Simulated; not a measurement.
# Ag4Lu, a composed functional: a self-consistent calculation at fixed positions

Program: an electronic-structure code (development build), plane waves with its own PAW datasets. The cell is strained, with displaced atoms. It was generated, and needn't be a real material.

## Input

Lengths are in Å, energies in eV and positions fractional. Keys for the starting density, mixing and convergence are left out.

```yaml
crystal:
  lattice:
    - [-0.002547, -0.011855, 4.174517]
    - [3.376874, -3.360694, 2.094723]
    - [3.367779, 3.349051, -2.098809]
  atoms:
    - { symbol: Ag, position: [0.420459, 0.821766, 0.622591] }
    - { symbol: Ag, position: [0.110162, 0.428967, 0.787492] }
    - { symbol: Ag, position: [0.53405, 0.212065, 0.422832] }
    - { symbol: Ag, position: [0.848423, 0.608554, 0.193068] }
    - { symbol: Lu, position: [0.029421, 0.953885, 0.057515] }
kpoints:
  mp_grid: { grid: [3, 2, 3], shift: [0, 0, 0] }
magnetization:
  spin_polarized: false
scf:
  occupations: { method: fermi_dirac }
hamiltonian:
  pseudopotentials: { kind: paw }
  xc:
    exchange: pbe
    correlation: pbe
    exx: [{ coeff: 0.215, omega: 1.009 }, { coeff: 0.107 }]
basis:
  ecutwfc: 420
```

## Result

The hybrid ran on the mesh above. Its free energy and density were then corrected to a 5×4×4 mesh, by adding the change that a PBE run showed between the two meshes.

- Free energy: -45102.7234 eV per cell, -9020.5447 eV per atom (its zero depends on the PAW datasets)
- Valence electrons: 101
- k-points at the start of the run: 10
- Spin: not polarised

Electrons near each atom are the smooth valence density's integral over a sphere (radii in Å: Ag 1.40, Lu 1.40). The spheres may overlap, only waves up to 11 Å⁻¹ are summed, and the values aren't ionic charges.

| Atom | Electrons |
|---|---|
| Ag 1 | 18.23 |
| Ag 2 | 18.17 |
| Ag 3 | 18.16 |
| Ag 4 | 18.29 |
| Lu 5 | 22.97 |

Long-wave Fourier components of the smooth valence density, as its integral over the cell times exp(-iG·r), in electrons:

| h k l | d, Å | Re | Im |
|---|---|---|---|
| 0 1 0 | 4.761 | 4.02 | 8.04 |
| 0 0 1 | 4.744 | 3.32 | -3.15 |
| 1 1 -1 | 3.552 | -0.96 | 5.50 |
| 1 0 -1 | 3.551 | 19.3 | 6.67 |
| 1 1 0 | 3.548 | -8.32 | 1.68 |
| 1 0 0 | 3.534 | 11.2 | -4.74 |
| 0 1 1 | 3.372 | 3.48 | 3.84 |
| 0 1 -1 | 3.349 | 1.69 | 15.0 |
| 1 2 0 | 2.446 | 53.7 | 2.22 |
| 1 0 -2 | 2.445 | -6.88 | 7.93 |
| 1 2 -1 | 2.443 | 2.58 | 6.77 |
| 1 -1 -1 | 2.443 | 52.2 | 9.64 |
| 1 1 -2 | 2.440 | 48.9 | 15.2 |
| 1 1 1 | 2.436 | 15.5 | -5.88 |

This state isn't known to be the ground state.
